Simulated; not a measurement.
# Cl4Be2, a composed functional: a self-consistent calculation at fixed positions

Program: an electronic-structure code (development build), plane waves with its own PAW datasets. The cell is strained, with displaced atoms. It was generated, and needn't be a real material.

## Input

Lengths are in Å, energies in eV and positions fractional. Keys for the starting density, mixing and convergence are left out.

```yaml
crystal:
  lattice:
    - [0.143379, 0.012838, 5.304126]
    - [5.607777, -0.07129, 0.14497]
    - [2.666055, 4.758592, -2.567534]
  atoms:
    - { symbol: Cl, position: [0.14212, 0.104873, 0.208658] }
    - { symbol: Cl, position: [0.887571, 0.921727, 0.778681] }
    - { symbol: Cl, position: [0.321851, 0.37274, 0.689504] }
    - { symbol: Cl, position: [0.696256, 0.683834, 0.260075] }
    - { symbol: Be, position: [0.273139, 0.975197, 0.978912] }
    - { symbol: Be, position: [0.750873, 0.991121, 0.030979] }
kpoints:
  mp_grid: { grid: [4, 4, 4], shift: [0.0, 0.0, 0.5] }
magnetization:
  spin_polarized: false
scf:
  occupations: { method: fermi_dirac }
  lower_state_search: "off"
hamiltonian:
  pseudopotentials: { kind: paw }
  xc: { exchange: { rpbe: 0.73, slater: 0.27 }, correlation: pbe }
total_charge: 2
basis:
  ecutwfc: 420
```

## Result

- Free energy: -4460.2258 eV per cell, -743.3710 eV per atom (its zero depends on the PAW datasets)
- Energy extrapolated to zero smearing: -4460.0703 eV per cell
- Valence electrons: 30
- k-points at the start of the run: 32
- Spin: not polarised

Electrons near each atom are the smooth valence density's integral over a sphere (radii in Å: Cl 1.28, Be 1.31). The spheres may overlap, only waves up to 11 Å⁻¹ are summed, and the values aren't ionic charges.

| Atom | Electrons |
|---|---|
| Cl 1 | 5.94 |
| Cl 2 | 6.02 |
| Cl 3 | 5.83 |
| Cl 4 | 6.10 |
| Be 5 | 1.94 |
| Be 6 | 2.29 |

Long-wave Fourier components of the smooth valence density, as its integral over the cell times exp(-iG·r), in electrons:

| h k l | d, Å | Re | Im |
|---|---|---|---|
| 0 1 0 | 4.894 | 5.10 | 0.57 |
| 0 0 1 | 4.799 | 2.15 | -0.38 |
| 0 1 1 | 4.782 | 8.09 | 0.13 |
| 1 0 0 | 4.651 | 3.05 | -0.35 |
| 1 0 -1 | 4.627 | 0.08 | 0.62 |
| 1 1 0 | 3.955 | -3.18 | 0.84 |
| 1 -1 -1 | 3.751 | 3.23 | -0.08 |
| 1 1 -1 | 3.074 | 12.6 | -4.05 |
| 1 1 1 | 3.031 | -10.8 | 1.29 |
| 1 -1 0 | 2.988 | 13.2 | 0.78 |
| 1 -1 -2 | 2.924 | -11.6 | 1.73 |
| 0 1 -1 | 2.811 | 0.98 | 1.07 |
| 0 2 1 | 2.800 | -8.74 | 1.81 |
| 0 1 2 | 2.747 | -4.24 | 0.17 |

This state isn't known to be the ground state.
